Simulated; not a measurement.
# NiBr2, r2SCAN: a self-consistent calculation at fixed positions

Program: an electronic-structure code (development build), plane waves with its own PAW datasets. The cell is strained, with displaced atoms. It was generated, and needn't be a real material.

## Input

Lengths are in Å, energies in eV and positions fractional. Keys for the starting density, mixing and convergence are left out.

```yaml
crystal:
  lattice:
    - [3.766073, -0.022743, -0.015976]
    - [-1.902733, 3.300008, 0.011914]
    - [-1.915834, 1.115027, 6.136058]
  atoms:
    - { symbol: Ni, position: [0.100108, 0.025193, 0.965786] }
    - { symbol: Br, position: [0.315932, 0.775606, 0.781846] }
    - { symbol: Br, position: [0.709606, 0.179921, 0.235008] }
kpoints:
  mp_grid: { grid: [6, 6, 3], shift: [0.0, 0.5, 0.5] }
magnetization:
  spin_polarized: false
scf:
  occupations: { method: gaussian, width: 0.0869 }
  lower_state_search: "off"
hamiltonian:
  pseudopotentials: { kind: paw }
  xc: r2scan
basis:
  ecutwfc: 500
```

## Result

- Free energy: -11431.5169 eV per cell, -3810.5056 eV per atom (its zero depends on the PAW datasets)
- Energy extrapolated to zero smearing: -11431.5038 eV per cell
- Valence electrons: 32
- k-points at the start of the run: 54
- Spin: not polarised

Electrons near each atom are the smooth valence density's integral over a sphere (radii in Å: Ni 1.38, Br 1.40). The spheres may overlap, only waves up to 11 Å⁻¹ are summed, and the values aren't ionic charges.

| Atom | Electrons |
|---|---|
| Ni 1 | 17.46 |
| Br 2 | 6.18 |
| Br 3 | 6.04 |

Long-wave Fourier components of the smooth valence density, as the integral over the cell of the density times exp(-iG·r), in electrons:

| h k l | d, Å | Re | Im |
|---|---|---|---|
| 0 0 1 | 6.127 | 17.8 | 3.36 |
| 1 -1 -1 | 3.239 | 10.1 | -8.75 |
| 0 1 0 | 3.236 | 15.7 | -1.93 |
| 1 0 0 | 3.198 | 9.15 | -8.04 |
| 0 1 1 | 3.099 | 8.33 | 0.31 |
| 1 -1 0 | 3.085 | 6.38 | -4.98 |
| 1 0 -1 | 3.071 | 3.25 | -10.1 |
| 0 0 2 | 3.063 | 6.86 | 6.31 |
| 1 -1 -2 | 2.683 | 12.2 | -10.6 |
| 0 1 -1 | 2.671 | 16.1 | -3.87 |
| 1 0 1 | 2.646 | 15.5 | -5.62 |
| 0 1 2 | 2.454 | 9.68 | 3.23 |
| 1 0 -2 | 2.443 | 5.95 | -10.6 |
| 1 -1 1 | 2.439 | 11.1 | -2.89 |

This state isn't known to be the ground state. Spin polarisation was switched off, and a magnetic state may lie much lower.
